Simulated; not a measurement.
# O12Ba4Mn4, PBE +U: a self-consistent calculation at fixed positions

Program: an electronic-structure code (development build), plane waves with its own PAW datasets. The cell matches entry 4002228 of the Crystallography Open Database, at 0.970 times its volume per atom.

## Input

Lengths are in Å, energies in eV and positions fractional. Keys for the starting density, mixing and convergence are left out.

```yaml
crystal:
  lattice:
    - [11.28357904, 0.0, 0.0]
    - [-2.82089476, 4.88593762, 0.0]
    - [0.0, 0.0, 4.76638209]
  atoms:
    - { symbol: O, position: [0.07475, 0.299, 0.25] }
    - { symbol: O, position: [0.57475, 0.299, 0.25] }
    - { symbol: O, position: [0.42525, 0.1495, 0.75] }
    - { symbol: O, position: [0.92525, 0.1495, 0.75] }
    - { symbol: O, position: [0.3505, 0.8505, 0.25] }
    - { symbol: O, position: [0.8505, 0.8505, 0.25] }
    - { symbol: O, position: [0.42525, 0.701, 0.75] }
    - { symbol: O, position: [0.92525, 0.701, 0.75] }
    - { symbol: O, position: [0.07475, 0.8505, 0.25] }
    - { symbol: O, position: [0.57475, 0.8505, 0.25] }
    - { symbol: O, position: [0.1495, 0.1495, 0.75] }
    - { symbol: O, position: [0.6495, 0.1495, 0.75] }
    - { symbol: Ba, position: [0.16665, 0.6667, 0.75] }
    - { symbol: Ba, position: [0.66665, 0.6667, 0.75] }
    - { symbol: Ba, position: [0.3333, 0.3333, 0.25] }
    - { symbol: Ba, position: [0.8333, 0.3333, 0.25] }
    - { symbol: Mn, position: [0.0, 0.0, 0.0] }
    - { symbol: Mn, position: [0.5, 0.0, 0.0] }
    - { symbol: Mn, position: [0.0, 0.0, 0.5] }
    - { symbol: Mn, position: [0.5, 0.0, 0.5] }
kpoints:
  mp_grid: { grid: [2, 4, 4], shift: [0.5, 0.0, 0.5] }
magnetization:
  spin_polarized: true
scf:
  occupations: { method: fermi_dirac, width: 0.013 }
hamiltonian:
  pseudopotentials: { kind: paw }
  xc: pbe
  hubbard:
    projectors: all-electron-ortho-atomic
    sites: [{ species: Mn, l: d, u_eff: 3.22 }]
basis:
  ecutwfc: 420
```

## Result

- Free energy: -46209.7045 eV per cell, -2310.4852 eV per atom (its zero depends on the PAW datasets)
- Energy extrapolated to zero smearing: -46209.7045 eV per cell
- Valence electrons: 172
- k-points at the start of the run: 16 (the crystal's symmetry wasn't imposed)
- Spin: collinear
- Total spin moment of the cell: about 0.0 μB

Electrons near each atom are the smooth valence density's integral over a sphere (radii in Å: O 0.95, Ba 1.40, Mn 1.40). The spheres may overlap, only waves up to 11 Å⁻¹ are summed, and the values aren't ionic charges. The spin moments are the program's own, from other spheres that don't overlap.

| Atom | Electrons | Spin moment, μB |
|---|---|---|
| O 1 | 5.72 | 0.00 |
| O 2 | 5.72 | 0.00 |
| O 3 | 5.72 | 0.00 |
| O 4 | 5.72 | 0.00 |
| O 5 | 5.72 | 0.00 |
| O 6 | 5.72 | 0.00 |
| O 7 | 5.72 | 0.00 |
| O 8 | 5.72 | 0.00 |
| O 9 | 5.72 | 0.00 |
| O 10 | 5.72 | 0.00 |
| O 11 | 5.72 | 0.00 |
| O 12 | 5.72 | 0.00 |
| Ba 13 | 7.37 | 0.00 |
| Ba 14 | 7.37 | 0.00 |
| Ba 15 | 7.37 | 0.00 |
| Ba 16 | 7.37 | 0.00 |
| Mn 17 | 16.32 | 2.45 |
| Mn 18 | 16.32 | -2.45 |
| Mn 19 | 16.32 | -2.45 |
| Mn 20 | 16.32 | 2.45 |

Long-wave Fourier components of the smooth valence density, as its integral over the cell times exp(-iG·r), in electrons:

| h k l | d, Å | Re | Im |
|---|---|---|---|
| 0 1 0 | 4.886 | 56.9 | 0.00 |
| 2 0 0 | 4.886 | 56.9 | 0.00 |
| 2 -1 0 | 4.886 | 56.9 | 0.00 |
| 0 1 1 | 3.412 | -1.90 | 0.00 |
| 0 1 -1 | 3.412 | 1.90 | 0.00 |
| 2 0 1 | 3.412 | 1.89 | 0.00 |
| 2 0 -1 | 3.412 | -1.89 | 0.00 |
| 2 -1 1 | 3.412 | -1.89 | 0.00 |
| 2 -1 -1 | 3.412 | 1.89 | 0.00 |
| 2 1 0 | 2.821 | 35.8 | 0.00 |
| 2 -2 0 | 2.821 | 35.8 | 0.00 |
| 4 -1 0 | 2.821 | 35.8 | 0.01 |
| 0 2 0 | 2.443 | 9.44 | 0.00 |
| 4 0 0 | 2.443 | 9.45 | 0.00 |

This state isn't known to be the ground state.
